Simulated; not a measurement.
# KRh2P2, a composed functional: a self-consistent calculation at fixed positions

Program: an electronic-structure code (development build), plane waves with its own PAW datasets. The cell is strained, with displaced atoms. It was generated, and needn't be a real material.

## Input

Lengths are in Å, energies in eV and positions fractional. Keys for the starting density, mixing and convergence are left out.

```yaml
crystal:
  lattice:
    - [0.063495, 3.964068, 0.044082]
    - [3.838526, 0.063495, -0.055722]
    - [2.044162, 1.940088, -6.792533]
  atoms:
    - { symbol: K, position: [0.001193, 0.010978, 0.994058] }
    - { symbol: Rh, position: [0.74691, 0.241086, 0.499564] }
    - { symbol: Rh, position: [0.249338, 0.746908, 0.499041] }
    - { symbol: P, position: [0.375947, 0.372676, 0.275807] }
    - { symbol: P, position: [0.641288, 0.640804, 0.717677] }
kpoints:
  mp_grid: { grid: [3, 3, 2], shift: [0, 0, 0] }
magnetization:
  spin_polarized: false
scf:
  occupations: { method: fermi_dirac }
hamiltonian:
  pseudopotentials: { kind: paw }
  xc: { exchange: pbe, correlation: pbe, exx: { coeff: 0.396 } }
basis:
  ecutwfc: 420
```

## Result

The hybrid ran on the mesh above. Its free energy and density were then corrected to a 5×5×3 mesh, by adding the change that a PBE run showed between the two meshes.

- Free energy: -15866.1399 eV per cell, -3173.2280 eV per atom (its zero depends on the PAW datasets)
- Valence electrons: 53
- k-points at the start of the run: 10
- Spin: not polarised

Electrons near each atom are the smooth valence density's integral over a sphere (radii in Å: K 1.40, Rh 1.40, P 1.39). The spheres may overlap, only waves up to 11 Å⁻¹ are summed, and the values aren't ionic charges.

| Atom | Electrons |
|---|---|
| K 1 | 7.84 |
| Rh 2 | 16.42 |
| Rh 3 | 16.41 |
| P 4 | 4.52 |
| P 5 | 4.57 |

Long-wave Fourier components of the smooth valence density, as its integral over the cell times exp(-iG·r), in electrons:

| h k l | d, Å | Re | Im |
|---|---|---|---|
| 0 0 1 | 6.783 | -24.6 | 0.12 |
| 1 0 0 | 3.826 | 2.31 | 0.14 |
| 1 0 1 | 3.780 | 3.03 | 0.28 |
| 0 1 1 | 3.719 | 2.42 | -0.15 |
| 0 1 0 | 3.664 | 3.04 | -0.25 |
| 0 0 2 | 3.392 | 24.8 | 0.45 |
| 1 0 -1 | 3.014 | 8.12 | -0.43 |
| 0 1 2 | 2.968 | 8.16 | 0.04 |
| 1 0 2 | 2.947 | 7.68 | 0.29 |
| 0 1 -1 | 2.885 | 6.94 | -0.69 |
| 1 1 1 | 2.802 | -12.4 | -1.51 |
| 1 -1 0 | 2.711 | -12.2 | 0.76 |
| 1 1 2 | 2.595 | 22.4 | 1.13 |
| 1 1 0 | 2.586 | 22.7 | 0.62 |

This state isn't known to be the ground state.
